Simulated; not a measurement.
# F6PtZn, r2SCAN: a self-consistent calculation at fixed positions

Program: an electronic-structure code (development build), plane waves with its own PAW datasets. The cell is a known structure type with other elements put in, at an estimated volume. It was generated, and needn't be a real material.

## Input

Lengths are in Å, energies in eV and positions fractional. Keys for the starting density, mixing and convergence are left out.

```yaml
crystal:
  lattice:
    - [2.521843, 4.367954, 0.0]
    - [-2.521843, 4.367954, 0.0]
    - [0.0, -2.911969, 4.649697]
  atoms:
    - { symbol: F, position: [0.244, 0.624, 0.775] }
    - { symbol: F, position: [0.907, 0.244, 0.775] }
    - { symbol: F, position: [0.624, 0.907, 0.775] }
    - { symbol: F, position: [0.756, 0.376, 0.225] }
    - { symbol: F, position: [0.093, 0.756, 0.225] }
    - { symbol: F, position: [0.376, 0.093, 0.225] }
    - { symbol: Pt, position: [0.0, 0.0, 0.0] }
    - { symbol: Zn, position: [0.5, 0.5, 0.5] }
kpoints:
  mp_grid: { grid: [4, 4, 4], shift: [0.0, 0.0, 0.5] }
magnetization:
  spin_polarized: false
scf:
  occupations: { method: gaussian, width: 0.0623 }
  lower_state_search: "off"
hamiltonian:
  pseudopotentials: { kind: paw }
  xc: r2scan
basis:
  ecutwfc: 500
```

## Result

- Free energy: -20718.7110 eV per cell, -2589.8389 eV per atom (its zero depends on the PAW datasets)
- Energy extrapolated to zero smearing: -20718.7110 eV per cell
- Valence electrons: 72
- k-points at the start of the run: 12
- Spin: not polarised

Electrons near each atom are the smooth valence density's integral over a sphere (radii in Å: F 0.96, Pt 1.40, Zn 1.40). The spheres may overlap, only waves up to 11 Å⁻¹ are summed, and the values aren't ionic charges.

| Atom | Electrons |
|---|---|
| F 1 | 6.78 |
| F 2 | 6.78 |
| F 3 | 6.78 |
| F 4 | 6.78 |
| F 5 | 6.78 |
| F 6 | 6.78 |
| Pt 7 | 18.09 |
| Zn 8 | 11.05 |

Long-wave Fourier components of the smooth valence density, as its integral over the cell times exp(-iG·r), in electrons:

| h k l | d, Å | Re | Im |
|---|---|---|---|
| 0 0 1 | 4.650 | 10.1 | 0.00 |
| 0 1 0 | 4.168 | 5.68 | 0.00 |
| 1 1 -1 | 4.168 | 5.68 | 0.00 |
| 1 0 0 | 4.168 | 5.68 | 0.00 |
| 1 1 0 | 3.702 | 24.7 | 0.00 |
| 0 1 -1 | 3.702 | 24.7 | 0.00 |
| 1 0 -1 | 3.702 | 24.7 | 0.00 |
| 0 1 1 | 2.725 | 15.2 | 0.00 |
| 1 1 -2 | 2.725 | 15.2 | 0.00 |
| 1 0 1 | 2.725 | 15.2 | 0.00 |
| 1 2 -1 | 2.522 | 2.30 | 0.00 |
| 1 -1 0 | 2.522 | 2.30 | 0.00 |
| 2 1 -1 | 2.522 | 2.30 | 0.00 |
| 0 1 -2 | 2.351 | 0.15 | 0.00 |

This state isn't known to be the ground state.
